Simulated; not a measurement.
# KAlSe2Tl8, PBE: a self-consistent calculation at fixed positions

Program: an electronic-structure code (development build), plane waves with its own PAW datasets. The cell is a slab in vacuum. It was generated, and needn't be a real material.

## Input

Lengths are in Å, energies in eV and positions fractional. Keys for the starting density, mixing and convergence are left out.

```yaml
crystal:
  lattice:
    - [6.344172, 0.0, 0.0]
    - [-0.372831, 10.628531, 0.0]
    - [0.0, 0.0, 21.3578244]
  atoms:
    - { symbol: K, position: [0.258024, 0.012422, 0.50704562] }
    - { symbol: Al, position: [0.230839, 0.498047, 0.50848222] }
    - { symbol: Se, position: [0.721034, 0.212102, 0.41393864] }
    - { symbol: Se, position: [0.738586, 0.767669, 0.58354063] }
    - { symbol: Tl, position: [0.763625, 0.017075, 0.43405537] }
    - { symbol: Tl, position: [0.746203, 0.977423, 0.58271009] }
    - { symbol: Tl, position: [0.104355, 0.306279, 0.59194064] }
    - { symbol: Tl, position: [0.591834, 0.317169, 0.49107491] }
    - { symbol: Tl, position: [0.037663, 0.298985, 0.40805936] }
    - { symbol: Tl, position: [0.065732, 0.684318, 0.59168099] }
    - { symbol: Tl, position: [0.108661, 0.688896, 0.41525452] }
    - { symbol: Tl, position: [0.605309, 0.696142, 0.50555623] }
kpoints:
  mp_grid: { grid: [3, 2, 1], shift: [0.0, 0.5, 0.0] }
magnetization:
  spin_polarized: false
scf:
  occupations: { method: fermi_dirac }
hamiltonian:
  pseudopotentials: { kind: paw }
  xc: pbe
basis:
  ecutwfc: 420
efield:
  axis: 3
  dipole_correction: true
  amplitude: 0.2
```

## Result

- Free energy: -104550.6991 eV per cell, -8712.5583 eV per atom (its zero depends on the PAW datasets)
- Energy extrapolated to zero smearing: -104550.5422 eV per cell
- Valence electrons: 148
- k-points at the start of the run: 3
- Spin: not polarised

Electrons near each atom are the smooth valence density's integral over a sphere (radii in Å: K 1.40, Al 1.40, Se 1.40, Tl 1.40). The spheres may overlap, only waves up to 11 Å⁻¹ are summed, and the values aren't ionic charges.

| Atom | Electrons |
|---|---|
| K 1 | 7.83 |
| Al 2 | 1.83 |
| Se 3 | 16.21 |
| Se 4 | 16.28 |
| Tl 5 | 11.63 |
| Tl 6 | 11.51 |
| Tl 7 | 11.20 |
| Tl 8 | 11.56 |
| Tl 9 | 11.56 |
| Tl 10 | 11.46 |
| Tl 11 | 11.18 |
| Tl 12 | 11.82 |

Long-wave Fourier components of the smooth valence density, as its integral over the cell times exp(-iG·r), in electrons:

| h k l | d, Å | Re | Im |
|---|---|---|---|
| 0 0 1 | 21.358 | -131 | 1.62 |
| 0 0 2 | 10.679 | 85.6 | -2.15 |
| 0 1 0 | 10.629 | 8.80 | -0.13 |
| 0 1 1 | 9.515 | -26.1 | -0.39 |
| 0 1 -1 | 9.515 | 9.93 | -0.05 |
| 0 1 2 | 7.533 | 36.2 | 1.48 |
| 0 1 -2 | 7.533 | -24.2 | 0.53 |
| 0 0 3 | 7.119 | -29.8 | 1.11 |
| 1 0 0 | 6.340 | 17.0 | 33.2 |
| 1 0 1 | 6.078 | -10.7 | -29.2 |
| 1 0 -1 | 6.078 | -12.0 | -30.3 |
| 0 1 3 | 5.915 | -35.8 | -2.57 |
| 0 1 -3 | 5.915 | 30.3 | -0.69 |
| 1 -1 0 | 5.531 | -6.41 | 22.7 |

This state isn't known to be the ground state.
